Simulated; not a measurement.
# Cd2Pd6O8, r2SCAN: a self-consistent calculation at fixed positions

Program: an electronic-structure code (development build), plane waves with its own PAW datasets. The cell is a slab in vacuum. It was generated, and needn't be a real material.

## Input

Lengths are in Å, energies in eV and positions fractional. Keys for the starting density, mixing and convergence are left out.

```yaml
crystal:
  lattice:
    - [5.620894, 0.0, 0.0]
    - [0.091909, -5.712372, 0.0]
    - [0.0, 0.0, 21.27557976]
  atoms:
    - { symbol: Cd, position: [0.985625, 0.011688, 0.59845378] }
    - { symbol: Cd, position: [0.493517, 0.504328, 0.46698877] }
    - { symbol: Pd, position: [0.993237, 0.254431, 0.4670397] }
    - { symbol: Pd, position: [0.735242, 0.52159, 0.59967254] }
    - { symbol: Pd, position: [0.988744, 0.752456, 0.46485613] }
    - { symbol: Pd, position: [0.231457, 0.512735, 0.60048092] }
    - { symbol: Pd, position: [0.488984, 0.002564, 0.53385672] }
    - { symbol: Pd, position: [0.497763, 0.998313, 0.40213268] }
    - { symbol: O, position: [0.251493, 0.246496, 0.40165463] }
    - { symbol: O, position: [0.74103, 0.267613, 0.53333284] }
    - { symbol: O, position: [0.749573, 0.754207, 0.39951908] }
    - { symbol: O, position: [0.237312, 0.767296, 0.53007239] }
    - { symbol: O, position: [0.735527, 0.760578, 0.53367918] }
    - { symbol: O, position: [0.246733, 0.760593, 0.4009161] }
    - { symbol: O, position: [0.234537, 0.260061, 0.53316549] }
    - { symbol: O, position: [0.74381, 0.259972, 0.40208611] }
kpoints:
  mp_grid: { grid: [3, 3, 1], shift: [0.0, 0.0, 0.0] }
magnetization:
  spin_polarized: false
scf:
  occupations: { method: gaussian, width: 0.2069 }
  lower_state_search: "off"
hamiltonian:
  pseudopotentials: { kind: paw }
  xc: r2scan
efield:
  axis: 3
  dipole_correction: true
basis:
  ecutwfc: 500
```

## Result

- Free energy: -62981.4828 eV per cell, -3936.3427 eV per atom (its zero depends on the PAW datasets)
- Energy extrapolated to zero smearing: -62981.3342 eV per cell
- Valence electrons: 196
- k-points at the start of the run: 5
- Spin: not polarised

Electrons near each atom are the smooth valence density's integral over a sphere (radii in Å: Cd 1.40, Pd 1.40, O 0.95). The spheres may overlap, only waves up to 11 Å⁻¹ are summed, and the values aren't ionic charges.

| Atom | Electrons |
|---|---|
| Cd 1 | 18.57 |
| Cd 2 | 18.59 |
| Pd 3 | 17.72 |
| Pd 4 | 17.35 |
| Pd 5 | 17.72 |
| Pd 6 | 17.23 |
| Pd 7 | 17.68 |
| Pd 8 | 17.58 |
| O 9 | 5.55 |
| O 10 | 5.69 |
| O 11 | 5.58 |
| O 12 | 5.71 |
| O 13 | 5.74 |
| O 14 | 5.56 |
| O 15 | 5.71 |
| O 16 | 5.54 |

Long-wave Fourier components of the smooth valence density, as its integral over the cell times exp(-iG·r), in electrons:

| h k l | d, Å | Re | Im |
|---|---|---|---|
| 0 0 1 | 21.276 | -174 | 5.11 |
| 0 0 2 | 10.638 | 116 | -6.85 |
| 0 0 3 | 7.092 | -46.4 | 3.92 |
| 0 1 0 | 5.712 | 0.00 | 2.47 |
| 1 0 0 | 5.620 | 0.48 | 1.35 |
| 0 1 1 | 5.517 | -0.49 | -12.2 |
| 0 1 -1 | 5.517 | 0.74 | 8.35 |
| 1 0 1 | 5.434 | -0.60 | 11.9 |
| 1 0 -1 | 5.434 | 0.66 | -14.0 |
| 0 0 4 | 5.319 | -11.1 | 2.41 |
| 0 1 2 | 5.033 | 0.38 | 14.4 |
| 0 1 -2 | 5.033 | -1.42 | -13.4 |
| 1 0 2 | 4.969 | -0.31 | -18.3 |
| 1 0 -2 | 4.969 | -2.25 | 19.1 |

This state isn't known to be the ground state.
